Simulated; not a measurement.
# Ni2O8Mn3, a composed functional: a self-consistent calculation at fixed positions

Program: an electronic-structure code (development build), plane waves with its own PAW datasets. The cell is a known structure type with other elements put in, then strained and with its atoms displaced. It was generated, and needn't be a real material.

## Input

Lengths are in Å, energies in eV and positions fractional. Keys for the starting density, mixing and convergence are left out.

```yaml
crystal:
  lattice:
    - [4.832318, 2.804604, 0.002366]
    - [4.837107, -2.812843, 0.002278]
    - [1.128899, -0.001038, -4.769748]
  atoms:
    - { symbol: Ni, position: [0.273927, 0.283991, 0.572537] }
    - { symbol: Ni, position: [0.715075, 0.715818, 0.432828] }
    - { symbol: O, position: [0.349512, 0.89646, 0.630615] }
    - { symbol: O, position: [0.102883, 0.660082, 0.373129] }
    - { symbol: O, position: [0.646056, 0.115401, 0.363025] }
    - { symbol: O, position: [0.886761, 0.350895, 0.623031] }
    - { symbol: O, position: [0.088949, 0.107353, 0.143339] }
    - { symbol: O, position: [0.893554, 0.896044, 0.869224] }
    - { symbol: O, position: [0.39532, 0.409889, 0.894555] }
    - { symbol: O, position: [0.610836, 0.611907, 0.102521] }
    - { symbol: Mn, position: [0.253242, 0.740562, 0.997881] }
    - { symbol: Mn, position: [0.734514, 0.266847, 0.987808] }
    - { symbol: Mn, position: [0.988374, 0.009074, 0.500491] }
kpoints:
  mp_grid: { grid: [4, 4, 4], shift: [0.0, 0.5, 0.5] }
magnetization:
  spin_polarized: false
scf:
  occupations: { method: fermi_dirac }
  lower_state_search: "off"
hamiltonian:
  pseudopotentials: { kind: paw }
  xc: { exchange: r2scan, correlation: pbesol }
basis:
  ecutwfc: 500
```

## Result

- Free energy: -27977.7357 eV per cell, -2152.1335 eV per atom (its zero depends on the PAW datasets)
- Energy extrapolated to zero smearing: -27977.4881 eV per cell
- Valence electrons: 129
- k-points at the start of the run: 32
- Spin: not polarised

Electrons near each atom are the smooth valence density's integral over a sphere (radii in Å: Ni 1.38, O 0.95, Mn 1.40). The spheres may overlap, only waves up to 11 Å⁻¹ are summed, and the values aren't ionic charges.

| Atom | Electrons |
|---|---|
| Ni 1 | 17.79 |
| Ni 2 | 17.87 |
| O 3 | 5.75 |
| O 4 | 5.76 |
| O 5 | 5.75 |
| O 6 | 5.80 |
| O 7 | 5.75 |
| O 8 | 5.73 |
| O 9 | 5.77 |
| O 10 | 5.66 |
| Mn 11 | 15.98 |
| Mn 12 | 16.04 |
| Mn 13 | 16.11 |

Long-wave Fourier components of the smooth valence density, as its integral over the cell times exp(-iG·r), in electrons:

| h k l | d, Å | Re | Im |
|---|---|---|---|
| 0 1 0 | 4.827 | 5.88 | -0.26 |
| 1 0 0 | 4.820 | 7.62 | 1.49 |
| 0 0 1 | 4.770 | -15.1 | 1.18 |
| 1 1 0 | 4.705 | 15.7 | -0.57 |
| 1 1 1 | 3.817 | 35.6 | 1.89 |
| 0 1 1 | 3.613 | 2.83 | 0.49 |
| 1 0 1 | 3.610 | 2.27 | -0.69 |
| 0 1 -1 | 3.209 | -21.4 | 1.72 |
| 1 0 -1 | 3.207 | -21.3 | -0.03 |
| 1 1 -1 | 3.021 | 38.5 | 0.99 |
| 1 -1 0 | 2.809 | 17.0 | 0.97 |
| 1 2 0 | 2.741 | 20.8 | -0.48 |
| 2 1 0 | 2.737 | 22.7 | 1.47 |
| 1 2 1 | 2.614 | -30.5 | -1.10 |

This state isn't known to be the ground state.
